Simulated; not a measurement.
# CsCaMo3, PBE: a self-consistent calculation at fixed positions

Program: an electronic-structure code (development build), plane waves with its own PAW datasets. The cell is a known structure type with other elements put in, at an estimated volume. It was generated, and needn't be a real material.

## Input

Lengths are in Å, energies in eV and positions fractional. Keys for the starting density, mixing and convergence are left out.

```yaml
crystal:
  lattice:
    - [5.032555, 0.0, 0.0]
    - [0.0, 5.032555, 0.0]
    - [0.0, 0.0, 5.032555]
  atoms:
    - { symbol: Cs, position: [0.0, 0.0, 0.0] }
    - { symbol: Ca, position: [0.5, 0.5, 0.5] }
    - { symbol: Mo, position: [0.0, 0.5, 0.5] }
    - { symbol: Mo, position: [0.5, 0.0, 0.5] }
    - { symbol: Mo, position: [0.5, 0.5, 0.0] }
kpoints:
  mp_grid: { grid: [4, 4, 4], shift: [0.5, 0.5, 0.5] }
magnetization:
  spin_polarized: false
scf:
  occupations: { method: fermi_dirac }
  lower_state_search: "off"
hamiltonian:
  pseudopotentials: { kind: paw }
  xc: pbe
basis:
  ecutwfc: 420
```

## Result

- Free energy: -22340.4273 eV per cell, -4468.0855 eV per atom (its zero depends on the PAW datasets)
- Energy extrapolated to zero smearing: -22340.2184 eV per cell
- Valence electrons: 61
- k-points at the start of the run: 4
- Spin: not polarised

Electrons near each atom are the smooth valence density's integral over a sphere (radii in Å: Cs 1.40, Ca 1.40, Mo 1.40). The spheres may overlap, only waves up to 11 Å⁻¹ are summed, and the values aren't ionic charges.

| Atom | Electrons |
|---|---|
| Cs 1 | 6.72 |
| Ca 2 | 9.60 |
| Mo 3 | 12.36 |
| Mo 4 | 12.36 |
| Mo 5 | 12.36 |

Long-wave Fourier components of the smooth valence density, as its integral over the cell times exp(-iG·r), in electrons:

| h k l | d, Å | Re | Im |
|---|---|---|---|
| 0 0 1 | 5.033 | -13.2 | 0.00 |
| 0 1 0 | 5.033 | -13.2 | 0.00 |
| 1 0 0 | 5.033 | -13.2 | 0.00 |
| 0 1 1 | 3.559 | 1.60 | 0.00 |
| 0 1 -1 | 3.559 | 1.60 | 0.00 |
| 1 0 1 | 3.559 | 1.60 | 0.00 |
| 1 0 -1 | 3.559 | 1.60 | 0.00 |
| 1 1 0 | 3.559 | 1.60 | 0.00 |
| 1 -1 0 | 3.559 | 1.60 | 0.00 |
| 1 1 1 | 2.905 | 19.4 | 0.00 |
| 1 1 -1 | 2.905 | 19.4 | 0.00 |
| 1 -1 1 | 2.905 | 19.4 | 0.00 |
| 1 -1 -1 | 2.905 | 19.4 | 0.00 |
| 0 0 2 | 2.516 | 25.5 | 0.00 |

This state isn't known to be the ground state.
